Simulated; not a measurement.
# Cu2C2O6, PBE: a self-consistent calculation at fixed positions

Program: an electronic-structure code (development build), plane waves with its own PAW datasets. The cell is a known structure type with other elements put in, at an estimated volume. It was generated, and needn't be a real material.

## Input

Lengths are in Å, energies in eV and positions fractional. Keys for the starting density, mixing and convergence are left out.

```yaml
crystal:
  lattice:
    - [4.779737, 0.0, 0.0]
    - [-2.389869, 1.379791, 5.224212]
    - [2.389869, -4.139374, 0.0]
  atoms:
    - { symbol: Cu, position: [0.0, 0.0, 0.0], spin: 1.0 }
    - { symbol: Cu, position: [0.5, 0.5, 0.5], spin: 1.0 }
    - { symbol: C, position: [0.25, 0.75, 0.25] }
    - { symbol: C, position: [0.75, 0.25, 0.75] }
    - { symbol: O, position: [0.5192, 0.75, 0.25] }
    - { symbol: O, position: [0.25, 0.75, 0.9808] }
    - { symbol: O, position: [0.9808, 0.75, 0.5192] }
    - { symbol: O, position: [0.4808, 0.25, 0.75] }
    - { symbol: O, position: [0.75, 0.25, 0.0192] }
    - { symbol: O, position: [0.0192, 0.25, 0.4808] }
kpoints:
  mp_grid: { grid: [5, 4, 5], shift: [0.5, 0.0, 0.5] }
magnetization:
  spin_polarized: true
scf:
  occupations: { method: cold, width: 0.0205 }
hamiltonian:
  pseudopotentials: { kind: paw }
  xc: pbe
basis:
  ecutwfc: 420
```

## Result

- Free energy: -17151.5900 eV per cell, -1715.1590 eV per atom (its zero depends on the PAW datasets)
- Energy extrapolated to zero smearing: -17151.5901 eV per cell
- Valence electrons: 82
- k-points at the start of the run: 33
- Spin: collinear
- Total spin moment of the cell: about 2.0 μB

Electrons near each atom are the smooth valence density's integral over a sphere (radii in Å: Cu 1.40, C 1.06, O 0.95). The spheres may overlap, only waves up to 11 Å⁻¹ are summed, and the values aren't ionic charges. The spin moments are the program's own, from other spheres that don't overlap.

| Atom | Electrons | Spin moment, μB |
|---|---|---|
| Cu 1 | 18.20 | 0.60 |
| Cu 2 | 18.20 | 0.60 |
| C 3 | 5.95 | 0.00 |
| C 4 | 5.95 | 0.00 |
| O 5 | 5.91 | 0.09 |
| O 6 | 5.91 | 0.09 |
| O 7 | 5.91 | 0.09 |
| O 8 | 5.91 | 0.09 |
| O 9 | 5.91 | 0.09 |
| O 10 | 5.91 | 0.09 |

Long-wave Fourier components of the smooth valence density, as the integral over the cell of the density times exp(-iG·r), in electrons:

| h k l | d, Å | Re | Im |
|---|---|---|---|
| 0 1 -1 | 3.660 | 18.8 | 0.00 |
| 1 0 1 | 3.660 | 18.8 | 0.00 |
| 1 -1 0 | 3.660 | 18.8 | 0.00 |
| 1 -2 1 | 2.845 | 38.4 | 0.00 |
| 0 1 1 | 2.845 | 38.4 | 0.00 |
| 1 1 0 | 2.845 | 38.4 | 0.00 |
| 0 2 0 | 2.612 | -0.51 | 0.00 |
| 1 0 -1 | 2.390 | 19.7 | 0.00 |
| 1 -1 2 | 2.390 | 19.7 | 0.00 |
| 2 -1 1 | 2.390 | 19.7 | 0.00 |
| 1 0 2 | 2.173 | 14.9 | 0.00 |
| 1 -2 2 | 2.173 | -14.9 | 0.00 |
| 1 -1 -1 | 2.173 | -14.9 | 0.00 |
| 2 0 1 | 2.173 | -14.9 | 0.00 |

This state isn't known to be the ground state.
